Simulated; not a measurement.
# Ce4Pt2Mn10, PBE: a self-consistent calculation at fixed positions

Program: an electronic-structure code (development build), plane waves with its own PAW datasets. The cell is a known structure type with other elements put in, then strained and with its atoms displaced. It was generated, and needn't be a real material.

## Input

Lengths are in Å, energies in eV and positions fractional. Keys for the starting density, mixing and convergence are left out.

```yaml
crystal:
  lattice:
    - [4.532059, 0.047555, -0.004116]
    - [2.178209, -7.866424, 0.01095]
    - [0.008318, 0.014235, -8.64896]
  atoms:
    - { symbol: Ce, position: [0.801313, 0.411625, 0.736154] }
    - { symbol: Ce, position: [0.201531, 0.593936, 0.27223] }
    - { symbol: Ce, position: [0.990838, 0.977515, 0.001649] }
    - { symbol: Ce, position: [0.979315, 0.999106, 0.511776] }
    - { symbol: Pt, position: [0.451553, 0.100823, 0.755464] }
    - { symbol: Pt, position: [0.567716, 0.871547, 0.263287] }
    - { symbol: Mn, position: [0.155418, 0.636526, 0.899662] }
    - { symbol: Mn, position: [0.85409, 0.367695, 0.40311] }
    - { symbol: Mn, position: [0.781142, 0.385011, 0.116561] }
    - { symbol: Mn, position: [0.16832, 0.649038, 0.608418] }
    - { symbol: Mn, position: [0.33598, 0.31269, 0.968733] }
    - { symbol: Mn, position: [0.68395, 0.688448, 0.490554] }
    - { symbol: Mn, position: [0.686088, 0.697154, 0.007678] }
    - { symbol: Mn, position: [0.320925, 0.288615, 0.535973] }
    - { symbol: Mn, position: [0.605663, 0.801986, 0.743306] }
    - { symbol: Mn, position: [0.404267, 0.215092, 0.24706] }
kpoints:
  mp_grid: { grid: [4, 3, 2], shift: [0.0, 0.5, 0.5] }
magnetization:
  spin_polarized: false
scf:
  occupations: { method: fermi_dirac }
  lower_state_search: "off"
hamiltonian:
  pseudopotentials: { kind: paw }
  xc: pbe
basis:
  ecutwfc: 420
```

## Result

- Free energy: -90332.6458 eV per cell, -5645.7904 eV per atom (its zero depends on the PAW datasets)
- Energy extrapolated to zero smearing: -90331.9575 eV per cell
- Valence electrons: 234
- k-points at the start of the run: 12
- Spin: not polarised

Electrons near each atom are the smooth valence density's integral over a sphere (radii in Å: Ce 1.40, Pt 1.40, Mn 1.40). The spheres may overlap, only waves up to 11 Å⁻¹ are summed, and the values aren't ionic charges.

| Atom | Electrons |
|---|---|
| Ce 1 | 9.39 |
| Ce 2 | 9.39 |
| Ce 3 | 9.26 |
| Ce 4 | 9.29 |
| Pt 5 | 17.11 |
| Pt 6 | 16.98 |
| Mn 7 | 14.57 |
| Mn 8 | 14.53 |
| Mn 9 | 14.34 |
| Mn 10 | 14.54 |
| Mn 11 | 14.45 |
| Mn 12 | 14.76 |
| Mn 13 | 14.63 |
| Mn 14 | 14.61 |
| Mn 15 | 14.65 |
| Mn 16 | 14.29 |

Long-wave Fourier components of the smooth valence density, as its integral over the cell times exp(-iG·r), in electrons:

| h k l | d, Å | Re | Im |
|---|---|---|---|
| 0 0 1 | 8.649 | -4.10 | 4.91 |
| 0 1 0 | 7.889 | -20.9 | 5.55 |
| 0 1 -1 | 5.838 | 12.3 | -3.01 |
| 0 1 1 | 5.819 | -14.6 | 5.14 |
| 1 0 0 | 4.380 | -25.6 | 5.47 |
| 1 1 0 | 4.330 | -45.8 | 4.32 |
| 0 0 2 | 4.324 | 7.13 | -0.12 |
| 0 2 0 | 3.944 | -40.4 | 3.43 |
| 1 0 1 | 3.912 | 10.1 | 0.94 |
| 1 0 -1 | 3.904 | -17.9 | -0.10 |
| 1 1 1 | 3.873 | -10.3 | 2.30 |
| 1 1 -1 | 3.871 | 16.9 | 10.8 |
| 0 1 -2 | 3.797 | -23.1 | 1.68 |
| 0 1 2 | 3.787 | -27.0 | 2.47 |

This state isn't known to be the ground state.
